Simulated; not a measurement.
# Mn2O4, r2SCAN +U: a self-consistent calculation at fixed positions

Program: an electronic-structure code (development build), plane waves with its own PAW datasets. The cell is a known structure type with other elements put in, at an estimated volume. It was generated, and needn't be a real material.

## Input

Lengths are in Å, energies in eV and positions fractional. Keys for the starting density, mixing and convergence are left out.

```yaml
crystal:
  lattice:
    - [4.48247971, 0.0, 0.0]
    - [0.0, 4.48247971, 0.0]
    - [0.0, 0.0, 2.94656555]
  atoms:
    - { symbol: Mn, position: [0.0, 0.0, 0.0], spin: 3.0 }
    - { symbol: Mn, position: [0.5, 0.5, 0.5], spin: 3.0 }
    - { symbol: O, position: [0.304, 0.304, 0.0] }
    - { symbol: O, position: [0.696, 0.696, 0.0] }
    - { symbol: O, position: [0.804, 0.196, 0.5] }
    - { symbol: O, position: [0.196, 0.804, 0.5] }
kpoints:
  mp_grid: { grid: [4, 4, 6], shift: [0.5, 0.5, 0.0] }
magnetization:
  spin_polarized: true
scf:
  occupations: { method: fermi_dirac }
hamiltonian:
  pseudopotentials: { kind: paw }
  xc: r2scan
  hubbard:
    projectors: all-electron-ortho-atomic
    sites: [{ species: Mn, l: d, u_eff: 4.53 }]
basis:
  ecutwfc: 500
```

## Result

- Free energy: -10078.1548 eV per cell, -1679.6925 eV per atom (its zero depends on the PAW datasets)
- Energy extrapolated to zero smearing: -10078.1308 eV per cell
- Valence electrons: 54
- k-points at the start of the run: 12
- Spin: collinear
- Total spin moment of the cell: about 6.0 μB

Electrons near each atom are the smooth valence density's integral over a sphere (radii in Å: Mn 1.40, O 0.95). The spheres may overlap, only waves up to 11 Å⁻¹ are summed, and the values aren't ionic charges. The spin moments are the program's own, from other spheres that don't overlap.

| Atom | Electrons | Spin moment, μB |
|---|---|---|
| Mn 1 | 15.37 | 3.07 |
| Mn 2 | 15.37 | 3.07 |
| O 3 | 5.73 | -0.24 |
| O 4 | 5.73 | -0.24 |
| O 5 | 5.73 | -0.24 |
| O 6 | 5.73 | -0.24 |

Long-wave Fourier components of the smooth valence density, as its integral over the cell times exp(-iG·r), in electrons:

| h k l | d, Å | Re | Im |
|---|---|---|---|
| 1 1 0 | 3.170 | 22.8 | 0.00 |
| 1 -1 0 | 3.170 | 22.8 | 0.00 |
| 0 1 1 | 2.462 | 12.6 | 0.00 |
| 0 1 -1 | 2.462 | 12.6 | 0.00 |
| 1 0 1 | 2.462 | 12.6 | 0.00 |
| 1 0 -1 | 2.462 | 12.6 | 0.00 |
| 0 2 0 | 2.241 | 5.78 | 0.00 |
| 2 0 0 | 2.241 | 5.78 | 0.00 |
| 1 1 1 | 2.158 | -11.9 | 0.00 |
| 1 1 -1 | 2.158 | -11.9 | 0.00 |
| 1 -1 1 | 2.158 | 11.9 | 0.00 |
| 1 -1 -1 | 2.158 | 11.9 | 0.00 |
| 1 2 0 | 2.005 | 7.23 | 0.00 |
| 1 -2 0 | 2.005 | -7.23 | 0.00 |

This state isn't known to be the ground state.
